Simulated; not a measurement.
# EuNb5, a composed functional: a self-consistent calculation at fixed positions

Program: an electronic-structure code (development build), plane waves with its own PAW datasets. The cell is a known structure type with other elements put in, then strained and with its atoms displaced. It was generated, and needn't be a real material.

## Input

Lengths are in Å, energies in eV and positions fractional. Keys for the starting density, mixing and convergence are left out.

```yaml
crystal:
  lattice:
    - [2.732899, 4.847219, -0.04279]
    - [-2.81422, 4.894169, -0.056588]
    - [0.010841, -0.045078, 4.383074]
  atoms:
    - { symbol: Eu, position: [0.008345, 0.020428, 0.0052] }
    - { symbol: Nb, position: [0.483694, 0.531298, 0.489669] }
    - { symbol: Nb, position: [0.508385, 0.008846, 0.497309] }
    - { symbol: Nb, position: [0.001804, 0.487748, 0.491523] }
    - { symbol: Nb, position: [0.331176, 0.327926, 0.970917] }
    - { symbol: Nb, position: [0.666573, 0.656732, 0.002443] }
kpoints:
  mp_grid: { grid: [4, 4, 4], shift: [0.5, 0.0, 0.5] }
magnetization:
  spin_polarized: false
scf:
  occupations: { method: gaussian, width: 0.1708 }
  lower_state_search: "off"
hamiltonian:
  pseudopotentials: { kind: paw }
  xc: { exchange: { rpbe: 0.54, pbe: 0.46 }, correlation: pbesol }
basis:
  ecutwfc: 420
```

## Result

- Free energy: -31593.1302 eV per cell, -5265.5217 eV per atom (its zero depends on the PAW datasets)
- Energy extrapolated to zero smearing: -31592.9086 eV per cell
- Valence electrons: 82
- k-points at the start of the run: 32
- Spin: not polarised

Electrons near each atom are the smooth valence density's integral over a sphere (radii in Å: Eu 1.40, Nb 1.40). The spheres may overlap, only waves up to 11 Å⁻¹ are summed, and the values aren't ionic charges.

| Atom | Electrons |
|---|---|
| Eu 1 | 14.81 |
| Nb 2 | 11.70 |
| Nb 3 | 11.71 |
| Nb 4 | 11.75 |
| Nb 5 | 11.72 |
| Nb 6 | 11.72 |

Long-wave Fourier components of the smooth valence density, as its integral over the cell times exp(-iG·r), in electrons:

| h k l | d, Å | Re | Im |
|---|---|---|---|
| 1 1 0 | 4.869 | -6.76 | -3.48 |
| 0 1 0 | 4.855 | -6.85 | -1.58 |
| 1 0 0 | 4.785 | -6.48 | -1.38 |
| 0 0 1 | 4.382 | 3.07 | -0.10 |
| 1 1 -1 | 3.291 | 11.8 | -1.01 |
| 0 1 -1 | 3.276 | 8.66 | -1.90 |
| 1 0 -1 | 3.241 | 9.12 | 0.70 |
| 0 1 1 | 3.230 | 11.2 | -2.20 |
| 1 1 1 | 3.225 | 8.86 | -2.93 |
| 1 0 1 | 3.222 | 11.5 | -0.75 |
| 1 2 0 | 2.822 | 15.3 | 2.29 |
| 2 1 0 | 2.781 | 14.9 | -2.60 |
| 1 -1 0 | 2.773 | 14.9 | 2.47 |
| 2 2 0 | 2.435 | 17.2 | -4.72 |

This state isn't known to be the ground state.
